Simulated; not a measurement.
# Rb2Cl6V2, r2SCAN: a self-consistent calculation at fixed positions

Program: an electronic-structure code (development build), plane waves with its own PAW datasets. The cell is strained, with displaced atoms. It was generated, and needn't be a real material.

## Input

Lengths are in Å, energies in eV and positions fractional. Keys for the starting density, mixing and convergence are left out.

```yaml
crystal:
  lattice:
    - [6.992175, -0.00587, -0.277816]
    - [-3.501171, 6.064874, 0.285219]
    - [-0.235814, 0.143404, 5.961645]
  atoms:
    - { symbol: Rb, position: [0.355155, 0.669867, 0.765556] }
    - { symbol: Rb, position: [0.653962, 0.330636, 0.264394] }
    - { symbol: Cl, position: [0.158055, 0.331758, 0.27385] }
    - { symbol: Cl, position: [0.842542, 0.168774, 0.742819] }
    - { symbol: Cl, position: [0.684908, 0.813566, 0.229768] }
    - { symbol: Cl, position: [0.832733, 0.673104, 0.742144] }
    - { symbol: Cl, position: [0.15929, 0.827643, 0.250013] }
    - { symbol: Cl, position: [0.320079, 0.169087, 0.765152] }
    - { symbol: V, position: [0.011598, 0.99446, 0.995936] }
    - { symbol: V, position: [0.993994, 0.00388, 0.500402] }
kpoints:
  mp_grid: { grid: [3, 3, 3], shift: [0.5, 0.5, 0.5] }
magnetization:
  spin_polarized: false
scf:
  occupations: { method: fermi_dirac, width: 0.1408 }
  lower_state_search: "off"
hamiltonian:
  pseudopotentials: { kind: paw }
  xc: r2scan
basis:
  ecutwfc: 500
```

## Result

- Free energy: -18906.9851 eV per cell, -1890.6985 eV per atom (its zero depends on the PAW datasets)
- Energy extrapolated to zero smearing: -18906.5662 eV per cell
- Valence electrons: 86
- k-points at the start of the run: 14
- Spin: not polarised

Electrons near each atom are the smooth valence density's integral over a sphere (radii in Å: Rb 1.40, Cl 1.28, V 1.40). The spheres may overlap, only waves up to 11 Å⁻¹ are summed, and the values aren't ionic charges.

| Atom | Electrons |
|---|---|
| Rb 1 | 7.44 |
| Rb 2 | 7.44 |
| Cl 3 | 6.28 |
| Cl 4 | 6.28 |
| Cl 5 | 6.30 |
| Cl 6 | 6.29 |
| Cl 7 | 6.29 |
| Cl 8 | 6.31 |
| V 9 | 12.12 |
| V 10 | 12.09 |

Long-wave Fourier components of the smooth valence density, as its integral over the cell times exp(-iG·r), in electrons:

| h k l | d, Å | Re | Im |
|---|---|---|---|
| 0 1 0 | 6.057 | 21.0 | 0.57 |
| 1 0 0 | 6.048 | 22.1 | 0.07 |
| 1 -1 0 | 6.042 | 24.5 | -0.51 |
| 0 0 1 | 5.942 | -0.08 | 0.39 |
| 1 -1 -1 | 4.447 | 3.45 | -1.96 |
| 0 1 1 | 4.348 | -0.33 | 3.44 |
| 1 0 -1 | 4.337 | -2.76 | -1.34 |
| 1 0 1 | 4.147 | 0.32 | -1.89 |
| 0 1 -1 | 4.143 | 1.98 | 1.34 |
| 1 -1 1 | 4.053 | -2.65 | -0.70 |
| 1 1 0 | 3.496 | 19.5 | -0.93 |
| 1 -2 0 | 3.493 | 19.2 | -2.06 |
| 2 -1 0 | 3.488 | 19.6 | 0.23 |
| 1 -2 -1 | 3.124 | 2.59 | -2.59 |

This state isn't known to be the ground state.
